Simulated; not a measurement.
# Pd2InF, PBE: a self-consistent calculation at fixed positions

Program: an electronic-structure code (development build), plane waves with its own PAW datasets. The cell is disordered. It was generated, and needn't be a real material.

## Input

Lengths are in Å, energies in eV and positions fractional. Keys for the starting density, mixing and convergence are left out.

```yaml
crystal:
  lattice:
    - [3.325289, 0.533548, 0.963389]
    - [0.549643, 4.823698, -0.151027]
    - [0.4274, -0.526472, 4.311502]
  atoms:
    - { symbol: Pd, position: [0.068307, 0.585264, 0.232067] }
    - { symbol: Pd, position: [0.612629, 0.867197, 0.904563] }
    - { symbol: In, position: [0.152653, 0.158265, 0.579724] }
    - { symbol: F, position: [0.354634, 0.553553, 0.681363] }
kpoints:
  mp_grid: { grid: [6, 4, 5], shift: [0.5, 0.5, 0.5] }
magnetization:
  spin_polarized: false
scf:
  occupations: { method: fermi_dirac }
  lower_state_search: "off"
hamiltonian:
  pseudopotentials: { kind: paw }
  xc: pbe
basis:
  ecutwfc: 420
```

## Result

- Free energy: -20350.5814 eV per cell, -5087.6454 eV per atom (its zero depends on the PAW datasets)
- Energy extrapolated to zero smearing: -20350.5573 eV per cell
- Valence electrons: 56
- k-points at the start of the run: 60
- Spin: not polarised

Electrons near each atom are the smooth valence density's integral over a sphere (radii in Å: Pd 1.40, In 1.40, F 0.96). The spheres may overlap, only waves up to 11 Å⁻¹ are summed, and the values aren't ionic charges.

| Atom | Electrons |
|---|---|
| Pd 1 | 17.19 |
| Pd 2 | 17.29 |
| In 3 | 11.43 |
| F 4 | 6.69 |

Long-wave Fourier components of the smooth valence density, as its integral over the cell times exp(-iG·r), in electrons:

| h k l | d, Å | Re | Im |
|---|---|---|---|
| 0 1 0 | 4.555 | -3.18 | 12.2 |
| 0 0 1 | 3.966 | 2.46 | 3.84 |
| 0 1 -1 | 3.446 | 1.38 | 0.74 |
| 1 0 1 | 3.125 | -11.2 | -3.63 |
| 1 0 0 | 3.112 | 2.88 | -7.90 |
| 1 1 0 | 3.070 | -16.8 | 4.13 |
| 1 1 1 | 2.744 | 1.03 | 7.08 |
| 0 1 1 | 2.679 | 5.82 | 21.8 |
| 1 -1 1 | 2.437 | -17.9 | 19.3 |
| 0 2 0 | 2.277 | 4.68 | -6.93 |
| 1 -1 0 | 2.254 | -1.93 | 12.2 |
| 0 2 -1 | 2.229 | 7.76 | 14.2 |
| 1 2 0 | 2.206 | -13.9 | -17.6 |
| 1 1 -1 | 2.200 | -15.0 | 0.87 |

This state isn't known to be the ground state.
